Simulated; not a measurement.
# Cu6As2S8, PBE: a self-consistent calculation at fixed positions

Program: an electronic-structure code (development build), plane waves with its own PAW datasets. The cell is a known structure type with other elements put in, at an estimated volume. It was generated, and needn't be a real material.

## Input

Lengths are in Å, energies in eV and positions fractional. Keys for the starting density, mixing and convergence are left out.

```yaml
crystal:
  lattice:
    - [7.283554, 0.0, 0.0]
    - [0.0, 6.340314, 0.0]
    - [0.0, 0.0, 6.076146]
  atoms:
    - { symbol: Cu, position: [0.74561, 0.17836, 0.0873] }
    - { symbol: Cu, position: [0.75439, 0.82164, 0.5873] }
    - { symbol: Cu, position: [0.25439, 0.17836, 0.0873] }
    - { symbol: Cu, position: [0.24561, 0.82164, 0.5873] }
    - { symbol: As, position: [0.0, 0.32341, 0.5999] }
    - { symbol: As, position: [0.5, 0.67659, 0.0999] }
    - { symbol: Cu, position: [0.0, 0.64755, 0.09834] }
    - { symbol: Cu, position: [0.5, 0.35245, 0.59834] }
    - { symbol: S, position: [0.0, 0.31751, 0.2584] }
    - { symbol: S, position: [0.5, 0.68249, 0.7584] }
    - { symbol: S, position: [0.0, 0.6281, 0.7176] }
    - { symbol: S, position: [0.5, 0.3719, 0.2176] }
    - { symbol: S, position: [0.73302, 0.832, 0.2102] }
    - { symbol: S, position: [0.76698, 0.168, 0.7102] }
    - { symbol: S, position: [0.26698, 0.832, 0.2102] }
    - { symbol: S, position: [0.23302, 0.168, 0.7102] }
kpoints:
  mp_grid: { grid: [3, 3, 3], shift: [0.5, 0.5, 0.0] }
magnetization:
  spin_polarized: false
scf:
  occupations: { method: fermi_dirac }
  lower_state_search: "off"
hamiltonian:
  pseudopotentials: { kind: paw }
  xc: pbe
basis:
  ecutwfc: 420
```

## Result

- Free energy: -56680.8561 eV per cell, -3542.5535 eV per atom (its zero depends on the PAW datasets)
- Energy extrapolated to zero smearing: -56680.8558 eV per cell
- Valence electrons: 192
- k-points at the start of the run: 8
- Spin: not polarised

Electrons near each atom are the smooth valence density's integral over a sphere (radii in Å: Cu 1.40, As 1.40, S 1.32). The spheres may overlap, only waves up to 11 Å⁻¹ are summed, and the values aren't ionic charges.

| Atom | Electrons |
|---|---|
| Cu 1 | 18.74 |
| Cu 2 | 18.74 |
| Cu 3 | 18.74 |
| Cu 4 | 18.74 |
| As 5 | 15.19 |
| As 6 | 15.19 |
| Cu 7 | 18.65 |
| Cu 8 | 18.65 |
| S 9 | 5.67 |
| S 10 | 5.67 |
| S 11 | 5.67 |
| S 12 | 5.67 |
| S 13 | 5.64 |
| S 14 | 5.64 |
| S 15 | 5.64 |
| S 16 | 5.64 |

Long-wave Fourier components of the smooth valence density, as its integral over the cell times exp(-iG·r), in electrons:

| h k l | d, Å | Re | Im |
|---|---|---|---|
| 0 1 0 | 6.340 | -3.55 | 0.00 |
| 1 1 0 | 4.782 | 0.00 | 3.31 |
| 1 -1 0 | 4.782 | 0.00 | -3.31 |
| 1 0 1 | 4.666 | 3.35 | -2.51 |
| 1 0 -1 | 4.666 | 3.35 | 2.51 |
| 0 1 1 | 4.387 | -2.63 | -9.21 |
| 0 1 -1 | 4.387 | 2.63 | -9.21 |
| 1 1 1 | 3.758 | -7.09 | 4.44 |
| 1 1 -1 | 3.758 | -7.09 | -4.44 |
| 1 -1 1 | 3.758 | -7.09 | 4.44 |
| 1 -1 -1 | 3.758 | -7.09 | -4.44 |
| 2 0 0 | 3.642 | -9.06 | 0.00 |
| 0 2 0 | 3.170 | -67.6 | 0.00 |
| 2 1 0 | 3.158 | -64.6 | 0.00 |

This state isn't known to be the ground state.
